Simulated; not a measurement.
# Ni3Cd4, a composed functional: a self-consistent calculation at fixed positions

Program: an electronic-structure code (development build), plane waves with its own PAW datasets. The cell is a known structure type with other elements put in, at an estimated volume. It was generated, and needn't be a real material.

## Input

Lengths are in Å, energies in eV and positions fractional. Keys for the starting density, mixing and convergence are left out.

```yaml
crystal:
  lattice:
    - [0.0, 3.958135, 0.0]
    - [5.956697, -1.979068, 0.0]
    - [1.204215, 0.0, -4.910106]
  atoms:
    - { symbol: Ni, position: [0.22, 0.44, 0.65] }
    - { symbol: Ni, position: [0.78, 0.56, 0.35] }
    - { symbol: Cd, position: [0.18, 0.36, 0.2] }
    - { symbol: Cd, position: [0.82, 0.64, 0.8] }
    - { symbol: Ni, position: [0.0, 0.0, 0.0] }
    - { symbol: Cd, position: [0.428, 0.856, 0.325] }
    - { symbol: Cd, position: [0.572, 0.144, 0.675] }
kpoints:
  mp_grid: { grid: [5, 3, 4], shift: [0.5, 0.5, 0.5] }
magnetization:
  spin_polarized: false
scf:
  occupations: { method: fermi_dirac }
  lower_state_search: "off"
hamiltonian:
  pseudopotentials: { kind: paw }
  xc: { exchange: rpbe, correlation: none }
basis:
  ecutwfc: 420
```

## Result

- Free energy: -50192.6953 eV per cell, -7170.3850 eV per atom (its zero depends on the PAW datasets)
- Energy extrapolated to zero smearing: -50192.6216 eV per cell
- Valence electrons: 134
- k-points at the start of the run: 30
- Spin: not polarised

Electrons near each atom are the smooth valence density's integral over a sphere (radii in Å: Ni 1.38, Cd 1.40). The spheres may overlap, only waves up to 11 Å⁻¹ are summed, and the values aren't ionic charges.

| Atom | Electrons |
|---|---|
| Ni 1 | 17.90 |
| Ni 2 | 17.90 |
| Cd 3 | 19.02 |
| Cd 4 | 19.02 |
| Ni 5 | 17.63 |
| Cd 6 | 18.97 |
| Cd 7 | 18.97 |

Long-wave Fourier components of the smooth valence density, as its integral over the cell times exp(-iG·r), in electrons:

| h k l | d, Å | Re | Im |
|---|---|---|---|
| 0 1 0 | 5.785 | -14.9 | 0.00 |
| 0 0 1 | 4.910 | -7.71 | 0.00 |
| 0 1 1 | 4.280 | 25.4 | 0.00 |
| 1 -1 0 | 3.745 | 6.10 | 0.00 |
| 1 0 0 | 3.745 | 6.10 | 0.00 |
| 0 1 -1 | 3.369 | 8.68 | 0.00 |
| 1 0 1 | 3.095 | 13.3 | 0.00 |
| 1 -1 -1 | 3.095 | 13.3 | 0.00 |
| 0 2 0 | 2.893 | 21.8 | 0.00 |
| 1 0 -1 | 2.873 | 35.9 | 0.00 |
| 1 -1 1 | 2.873 | 35.9 | 0.00 |
| 0 2 1 | 2.801 | 34.6 | 0.00 |
| 1 1 0 | 2.762 | -30.8 | 0.00 |
| 1 -2 0 | 2.762 | -30.9 | 0.00 |

This state isn't known to be the ground state.
